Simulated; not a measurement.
# CuO2Pt2Cl2, PBE: a self-consistent calculation at fixed positions

Program: an electronic-structure code (development build), plane waves with its own PAW datasets. The cell is a slab in vacuum. It was generated, and needn't be a real material.

## Input

Lengths are in Å, energies in eV and positions fractional. Keys for the starting density, mixing and convergence are left out.

```yaml
crystal:
  lattice:
    - [7.5322, 0.0, 0.0]
    - [-1.0062, -3.424838, 0.0]
    - [0.0, 0.0, 19.98604514]
  atoms:
    - { symbol: Cu, position: [0.126002, 0.067251, 0.57470325] }
    - { symbol: O, position: [0.051853, 0.029968, 0.48088999] }
    - { symbol: O, position: [0.12811, 0.564507, 0.57138342] }
    - { symbol: Pt, position: [0.24136, 0.623889, 0.46289504] }
    - { symbol: Pt, position: [0.86358, 0.425926, 0.49877383] }
    - { symbol: Cl, position: [0.640244, 0.815697, 0.42529675] }
    - { symbol: Cl, position: [0.465119, 0.226282, 0.53823291] }
kpoints:
  mp_grid: { grid: [3, 5, 1], shift: [0.5, 0.0, 0.0] }
magnetization:
  spin_polarized: false
scf:
  occupations: { method: fermi_dirac }
  lower_state_search: "off"
hamiltonian:
  pseudopotentials: { kind: paw }
  xc: pbe
efield:
  axis: 3
  dipole_correction: true
basis:
  ecutwfc: 420
```

## Result

- Free energy: -34956.3648 eV per cell, -4993.7664 eV per atom (its zero depends on the PAW datasets)
- Energy extrapolated to zero smearing: -34956.2130 eV per cell
- Valence electrons: 81
- k-points at the start of the run: 8
- Spin: not polarised

Electrons near each atom are the smooth valence density's integral over a sphere (radii in Å: Cu 1.40, O 0.95, Pt 1.40, Cl 1.28). The spheres may overlap, only waves up to 11 Å⁻¹ are summed, and the values aren't ionic charges.

| Atom | Electrons |
|---|---|
| Cu 1 | 19.44 |
| O 2 | 5.50 |
| O 3 | 5.64 |
| Pt 4 | 16.55 |
| Pt 5 | 16.54 |
| Cl 6 | 6.05 |
| Cl 7 | 6.11 |

Long-wave Fourier components of the smooth valence density, as its integral over the cell times exp(-iG·r), in electrons:

| h k l | d, Å | Re | Im |
|---|---|---|---|
| 0 0 1 | 19.986 | -76.0 | 4.65 |
| 0 0 2 | 9.993 | 62.2 | -7.83 |
| 1 0 0 | 7.227 | 23.3 | -19.1 |
| 1 0 1 | 6.796 | -15.8 | 24.0 |
| 1 0 -1 | 6.796 | -28.2 | 10.5 |
| 0 0 3 | 6.662 | -43.2 | 8.43 |
| 1 0 2 | 5.856 | 8.10 | -23.5 |
| 1 0 -2 | 5.856 | 28.6 | -0.75 |
| 0 0 4 | 4.997 | 23.3 | -6.04 |
| 1 0 3 | 4.898 | -2.29 | 17.4 |
| 1 0 -3 | 4.898 | -23.9 | -7.81 |
| 1 0 4 | 4.110 | -0.27 | -7.00 |
| 1 0 -4 | 4.110 | 15.2 | 13.4 |
| 0 0 5 | 3.997 | -6.56 | 1.00 |

This state isn't known to be the ground state.
